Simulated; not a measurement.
# HgLu, r2SCAN: a self-consistent calculation at fixed positions

Program: an electronic-structure code (development build), plane waves with its own PAW datasets. The cell is a known structure type with other elements put in, then strained and with its atoms displaced. It was generated, and needn't be a real material.

## Input

Lengths are in Å, energies in eV and positions fractional. Keys for the starting density, mixing and convergence are left out.

```yaml
crystal:
  lattice:
    - [3.56955, -0.148597, 0.124594]
    - [-0.148597, 3.830655, 0.03495]
    - [0.124594, 0.03495, 3.660922]
  atoms:
    - { symbol: Hg, position: [0.955611, 0.974208, 0.026745] }
    - { symbol: Lu, position: [0.484382, 0.499748, 0.457101] }
kpoints:
  mp_grid: { grid: [5, 5, 5], shift: [0.5, 0.0, 0.5] }
magnetization:
  spin_polarized: false
scf:
  occupations: { method: fermi_dirac }
  lower_state_search: "off"
hamiltonian:
  pseudopotentials: { kind: paw }
  xc: r2scan
basis:
  ecutwfc: 500
```

## Result

- Free energy: -28572.3251 eV per cell, -14286.1626 eV per atom (its zero depends on the PAW datasets)
- Energy extrapolated to zero smearing: -28572.3071 eV per cell
- Valence electrons: 45
- k-points at the start of the run: 63
- Spin: not polarised

Electrons near each atom are the smooth valence density's integral over a sphere (radii in Å: Hg 1.40, Lu 1.40). The spheres may overlap, only waves up to 11 Å⁻¹ are summed, and the values aren't ionic charges.

| Atom | Electrons |
|---|---|
| Hg 1 | 18.75 |
| Lu 2 | 22.77 |

Long-wave Fourier components of the smooth valence density, as its integral over the cell times exp(-iG·r), in electrons:

| h k l | d, Å | Re | Im |
|---|---|---|---|
| 0 1 0 | 3.820 | -4.68 | 2.38 |
| 0 0 1 | 3.654 | -4.00 | -7.49 |
| 1 0 0 | 3.555 | -4.94 | 2.11 |
| 1 -1 0 | 2.715 | 27.3 | 2.89 |
| 0 1 1 | 2.671 | 26.5 | 4.19 |
| 1 0 1 | 2.642 | 25.8 | 6.91 |
| 0 1 -1 | 2.611 | 25.4 | -0.58 |
| 1 1 0 | 2.503 | 24.6 | 5.99 |
| 1 0 -1 | 2.463 | 24.1 | 1.88 |
| 1 -1 1 | 2.219 | -4.10 | -5.47 |
| 1 -1 -1 | 2.141 | -5.16 | 4.74 |
| 1 1 1 | 2.130 | -4.43 | -2.57 |
| 1 1 -1 | 2.006 | -6.20 | 6.54 |
| 0 2 0 | 1.910 | 18.7 | 2.32 |

This state isn't known to be the ground state.
